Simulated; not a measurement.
# NaNCO, PBEsol: a self-consistent calculation at fixed positions

Program: an electronic-structure code (development build), plane waves with its own PAW datasets. The cell is a crystal's, with a point defect. It was generated, and needn't be a real material.

## Input

Lengths are in Å, energies in eV and positions fractional. Keys for the starting density, mixing and convergence are left out.

```yaml
crystal:
  lattice:
    - [1.197594, -3.40119, 0.061132]
    - [-0.0304, 1.950811, -3.142186]
    - [4.365214, 3.407425, -0.002721]
  atoms:
    - { symbol: Na, position: [0.492215, 0.462276, 0.504095] }
    - { symbol: "N", position: [0.902867, 0.09251, 0.742148] }
    - { symbol: C, position: [0.997813, 0.021969, 0.991206] }
    - { symbol: O, position: [0.100666, 0.91509, 0.244743] }
kpoints:
  mp_grid: { grid: [6, 6, 4], shift: [0.5, 0.5, 0.0] }
magnetization:
  spin_polarized: false
scf:
  occupations: { method: methfessel_paxton, width: 0.015 }
  lower_state_search: "off"
hamiltonian:
  pseudopotentials: { kind: paw }
  xc: pbesol
basis:
  ecutwfc: 420
```

## Result

- Free energy: -2662.4332 eV per cell, -665.6083 eV per atom (its zero depends on the PAW datasets)
- Energy extrapolated to zero smearing: -2662.4332 eV per cell
- Valence electrons: 24
- k-points at the start of the run: 72
- Spin: not polarised

Electrons near each atom are the smooth valence density's integral over a sphere (radii in Å: Na 1.40, N 1.02, C 1.06, O 0.95). The spheres may overlap, only waves up to 11 Å⁻¹ are summed, and the values aren't ionic charges.

| Atom | Electrons |
|---|---|
| Na 1 | 8.34 |
| N 2 | 5.09 |
| C 3 | 4.77 |
| O 4 | 5.80 |

Long-wave Fourier components of the smooth valence density, as the integral over the cell of the density times exp(-iG·r), in electrons:

| h k l | d, Å | Re | Im |
|---|---|---|---|
| 0 0 1 | 5.153 | -4.81 | -0.55 |
| 0 1 0 | 3.114 | 2.41 | -1.54 |
| 1 -1 -1 | 3.101 | 2.88 | 1.47 |
| 1 0 0 | 3.036 | 1.83 | -0.94 |
| 1 -1 0 | 2.957 | 11.5 | -1.82 |
| 0 1 1 | 2.922 | 12.5 | 0.45 |
| 1 0 -1 | 2.865 | 12.9 | 0.98 |
| 0 0 2 | 2.577 | 0.94 | -0.53 |
| 0 1 -1 | 2.466 | 3.98 | 2.35 |
| 1 -1 -2 | 2.433 | 5.06 | 0.29 |
| 1 0 1 | 2.422 | 3.82 | -0.65 |
| 1 -1 1 | 2.236 | -9.74 | 0.87 |
| 0 1 2 | 2.201 | -9.18 | -1.83 |
| 1 0 -2 | 2.180 | -8.95 | 0.26 |

This state isn't known to be the ground state.
